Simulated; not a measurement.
# Cs4Fe2F12Na2, a composed functional: a self-consistent calculation at fixed positions

Program: an electronic-structure code (development build), plane waves with its own PAW datasets. The cell is a slab in vacuum. It was generated, and needn't be a real material.

## Input

Lengths are in Å, energies in eV and positions fractional. Keys for the starting density, mixing and convergence are left out.

```yaml
crystal:
  lattice:
    - [6.352695, 0.0, 0.0]
    - [3.247855, 5.512921, 0.0]
    - [0.0, 0.0, 22.061398]
  atoms:
    - { symbol: Cs, position: [0.464316, 0.446451, 0.145602] }
    - { symbol: Cs, position: [0.822187, 0.749108, 0.379167] }
    - { symbol: Cs, position: [0.757206, 0.832345, 0.03425] }
    - { symbol: Cs, position: [0.143315, 0.110342, 0.256882] }
    - { symbol: Fe, position: [0.126119, 0.126208, 0.093947] }
    - { symbol: Fe, position: [0.486841, 0.427224, 0.327483] }
    - { symbol: F, position: [0.431936, 0.972998, 0.14163] }
    - { symbol: F, position: [0.772884, 0.266237, 0.378217] }
    - { symbol: F, position: [0.238167, 0.290989, 0.029261] }
    - { symbol: F, position: [0.568841, 0.60179, 0.271512] }
    - { symbol: F, position: [0.86029, 0.283714, 0.032286] }
    - { symbol: F, position: [0.171159, 0.593538, 0.261035] }
    - { symbol: F, position: [0.99808, 0.006221, 0.146575] }
    - { symbol: F, position: [0.350765, 0.283936, 0.374819] }
    - { symbol: F, position: [0.019083, 0.43861, 0.137783] }
    - { symbol: F, position: [0.311862, 0.777365, 0.366698] }
    - { symbol: F, position: [0.253138, 0.816337, 0.037707] }
    - { symbol: F, position: [0.600818, 0.167342, 0.274712] }
    - { symbol: Na, position: [0.805458, 0.757642, 0.203979] }
    - { symbol: Na, position: [0.121118, 0.140864, 0.447524] }
kpoints:
  mp_grid: { grid: [4, 3, 1], shift: [0.5, 0.0, 0.0] }
magnetization:
  spin_polarized: false
scf:
  occupations: { method: fermi_dirac }
  lower_state_search: "off"
hamiltonian:
  pseudopotentials: { kind: paw }
  xc: { exchange: rpw86, correlation: pbe }
basis:
  ecutwfc: 420
```

## Result

- Free energy: -44700.3490 eV per cell, -2235.0174 eV per atom (its zero depends on the PAW datasets)
- Energy extrapolated to zero smearing: -44700.0732 eV per cell
- Valence electrons: 170
- k-points at the start of the run: 6
- Spin: not polarised

Electrons near each atom are the smooth valence density's integral over a sphere (radii in Å: Cs 1.40, Fe 1.40, F 0.96, Na 1.40). The spheres may overlap, only waves up to 11 Å⁻¹ are summed, and the values aren't ionic charges.

| Atom | Electrons |
|---|---|
| Cs 1 | 6.68 |
| Cs 2 | 6.65 |
| Cs 3 | 6.66 |
| Cs 4 | 6.68 |
| Fe 5 | 15.95 |
| Fe 6 | 16.20 |
| F 7 | 6.68 |
| F 8 | 6.68 |
| F 9 | 6.59 |
| F 10 | 6.68 |
| F 11 | 6.60 |
| F 12 | 6.64 |
| F 13 | 6.72 |
| F 14 | 6.69 |
| F 15 | 6.67 |
| F 16 | 6.64 |
| F 17 | 6.59 |
| F 18 | 6.69 |
| Na 19 | 8.21 |
| Na 20 | 8.10 |

Long-wave Fourier components of the smooth valence density, as the integral over the cell of the density times exp(-iG·r), in electrons:

| h k l | d, Å | Re | Im |
|---|---|---|---|
| 0 0 1 | 22.061 | 23.9 | -114 |
| 0 0 2 | 11.031 | -11.7 | -6.13 |
| 0 0 3 | 7.354 | 26.6 | -35.9 |
| 1 1 0 | 5.535 | 8.94 | -13.7 |
| 0 0 4 | 5.515 | -18.4 | -26.4 |
| 0 1 0 | 5.513 | 2.44 | -22.0 |
| 1 0 0 | 5.473 | 2.95 | -19.5 |
| 1 1 1 | 5.369 | -12.0 | -23.7 |
| 1 1 -1 | 5.369 | -10.4 | -4.46 |
| 0 1 1 | 5.348 | 3.37 | 4.87 |
| 0 1 -1 | 5.348 | 23.8 | -5.95 |
| 1 0 1 | 5.312 | 9.27 | 0.27 |
| 1 0 -1 | 5.312 | 28.2 | -13.8 |
| 1 1 2 | 4.947 | -27.3 | -3.97 |

This state isn't known to be the ground state. Spin polarisation was switched off, and a magnetic state may lie much lower.
